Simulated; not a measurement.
# O6PtNa2H6, PBE: a self-consistent calculation at fixed positions

Program: an electronic-structure code (development build), plane waves with its own PAW datasets. The cell is a known structure type with other elements put in, at an estimated volume, with no exact symmetry. It was generated, and needn't be a real material.

## Input

Lengths are in Å, energies in eV and positions fractional. Keys for the starting density, mixing and convergence are left out.

```yaml
crystal:
  lattice:
    - [2.87788611, 5.07717975, 0.00296455]
    - [-2.89477323, 5.08692955, -0.03883618]
    - [0.0340863, -0.01688912, 4.73664479]
  atoms:
    - { symbol: O, position: [0.295244, 0.728781, 0.255426] }
    - { symbol: O, position: [0.978441, 0.297279, 0.253733] }
    - { symbol: O, position: [0.722492, 0.981199, 0.255964] }
    - { symbol: O, position: [0.699394, 0.269527, 0.746353] }
    - { symbol: O, position: [0.024822, 0.700977, 0.745526] }
    - { symbol: O, position: [0.274418, 0.024094, 0.744785] }
    - { symbol: Pt, position: [0.000367, 0.004559, 0.995983] }
    - { symbol: Na, position: [0.335927, 0.331217, 0.995258] }
    - { symbol: Na, position: [0.664106, 0.667641, 0.998389] }
    - { symbol: H, position: [0.350208, 0.798629, 0.406728] }
    - { symbol: H, position: [0.854293, 0.347254, 0.404541] }
    - { symbol: H, position: [0.806995, 0.849338, 0.408355] }
    - { symbol: H, position: [0.655867, 0.194591, 0.593184] }
    - { symbol: H, position: [0.152996, 0.648472, 0.594502] }
    - { symbol: H, position: [0.199126, 0.145277, 0.59592] }
kpoints:
  mp_grid: { grid: [4, 4, 4], shift: [0.5, 0.5, 0.0] }
magnetization:
  spin_polarized: false
scf:
  occupations: { method: fermi_dirac, width: 0.0566 }
hamiltonian:
  pseudopotentials: { kind: paw }
  xc: pbe
basis:
  ecutwfc: 420
```

## Result

- Free energy: -18996.7575 eV per cell, -1266.4505 eV per atom (its zero depends on the PAW datasets)
- Energy extrapolated to zero smearing: -18996.7575 eV per cell
- Valence electrons: 78
- k-points at the start of the run: 32
- Spin: not polarised

Electrons near each atom are the smooth valence density's integral over a sphere (radii in Å: O 0.95, Pt 1.40, Na 1.40, H 0.66). The spheres may overlap, only waves up to 11 Å⁻¹ are summed, and the values aren't ionic charges.

| Atom | Electrons |
|---|---|
| O 1 | 5.84 |
| O 2 | 5.86 |
| O 3 | 5.80 |
| O 4 | 5.87 |
| O 5 | 5.83 |
| O 6 | 5.86 |
| Pt 7 | 17.20 |
| Na 8 | 8.43 |
| Na 9 | 8.40 |
| H 10 | 1.10 |
| H 11 | 1.12 |
| H 12 | 1.00 |
| H 13 | 1.13 |
| H 14 | 1.08 |
| H 15 | 1.13 |

Long-wave Fourier components of the smooth valence density, as its integral over the cell times exp(-iG·r), in electrons:

| h k l | d, Å | Re | Im |
|---|---|---|---|
| 1 1 0 | 5.082 | 13.3 | -0.20 |
| 0 1 0 | 5.026 | 13.6 | -0.64 |
| 1 0 0 | 5.012 | 12.9 | -0.23 |
| 0 0 1 | 4.736 | 25.2 | 0.67 |
| 1 1 -1 | 3.477 | 7.16 | -0.55 |
| 0 1 -1 | 3.475 | 1.95 | -0.63 |
| 1 0 1 | 3.458 | 6.60 | 0.08 |
| 1 1 1 | 3.453 | 1.66 | -0.34 |
| 1 0 -1 | 3.427 | 1.65 | -0.05 |
| 0 1 1 | 3.420 | 6.68 | -0.28 |
| 1 2 0 | 2.926 | 11.3 | -0.44 |
| 2 1 0 | 2.918 | 10.4 | -0.47 |
| 1 -1 0 | 2.886 | 10.3 | 0.21 |
| 2 2 0 | 2.541 | -5.25 | -0.09 |

This state isn't known to be the ground state.
